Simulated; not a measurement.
# Ga2Pt2Mn2, PBE0: a self-consistent calculation at fixed positions

Program: an electronic-structure code (development build), plane waves with its own PAW datasets. The cell matches entry 1523336 of the Crystallography Open Database, at 1.003 times its volume per atom.

## Input

Lengths are in Å, energies in eV and positions fractional. Keys for the starting density, mixing and convergence are left out.

```yaml
crystal:
  lattice:
    - [4.332495, 0.0, 0.0]
    - [-2.166247, 3.752053, 0.0]
    - [0.0, 0.0, 5.581791]
  atoms:
    - { symbol: Ga, position: [0.3333, 0.6667, 0.75] }
    - { symbol: Ga, position: [0.6666, 0.3333, 0.25] }
    - { symbol: Pt, position: [0.3333, 0.6667, 0.25] }
    - { symbol: Pt, position: [0.6666, 0.3333, 0.75] }
    - { symbol: Mn, position: [0.0, 0.0, 0.0] }
    - { symbol: Mn, position: [0.0, 0.0, 0.5] }
kpoints:
  mp_grid: { grid: [3, 3, 2], shift: [0, 0, 0] }
magnetization:
  spin_polarized: false
scf:
  occupations: { method: fermi_dirac }
hamiltonian:
  pseudopotentials: { kind: paw }
  xc: pbe0
basis:
  ecutwfc: 420
```

## Result

The hybrid ran on the mesh above. Its free energy and density were then corrected to a 5×5×3 mesh, by adding the change that a PBE run showed between the two meshes.

- Free energy: -40405.0719 eV per cell, -6734.1787 eV per atom (its zero depends on the PAW datasets)
- Valence electrons: 92
- k-points at the start of the run: 8
- Spin: not polarised

Electrons near each atom are the smooth valence density's integral over a sphere (radii in Å: Ga 1.40, Pt 1.40, Mn 1.40). The spheres may overlap, only waves up to 11 Å⁻¹ are summed, and the values aren't ionic charges.

| Atom | Electrons |
|---|---|
| Ga 1 | 12.26 |
| Ga 2 | 12.26 |
| Pt 3 | 17.15 |
| Pt 4 | 17.15 |
| Mn 5 | 14.22 |
| Mn 6 | 14.22 |

Long-wave Fourier components of the smooth valence density, as its integral over the cell times exp(-iG·r), in electrons:

| h k l | d, Å | Re | Im |
|---|---|---|---|
| 0 1 0 | 3.752 | 0.39 | 0.00 |
| 1 0 0 | 3.752 | 0.38 | -0.01 |
| 1 -1 0 | 3.752 | 0.38 | -0.01 |
| 0 1 1 | 3.114 | 3.47 | 0.00 |
| 0 1 -1 | 3.114 | -3.47 | 0.00 |
| 1 0 1 | 3.114 | -3.47 | 0.00 |
| 1 0 -1 | 3.114 | 3.47 | 0.00 |
| 1 -1 1 | 3.114 | 3.47 | 0.00 |
| 1 -1 -1 | 3.114 | -3.47 | 0.00 |
| 0 0 2 | 2.791 | -18.0 | 0.00 |
| 0 1 2 | 2.239 | 31.7 | 0.00 |
| 0 1 -2 | 2.239 | 31.7 | 0.00 |
| 1 0 2 | 2.239 | 31.8 | 0.00 |
| 1 0 -2 | 2.239 | 31.8 | 0.00 |

This state isn't known to be the ground state.
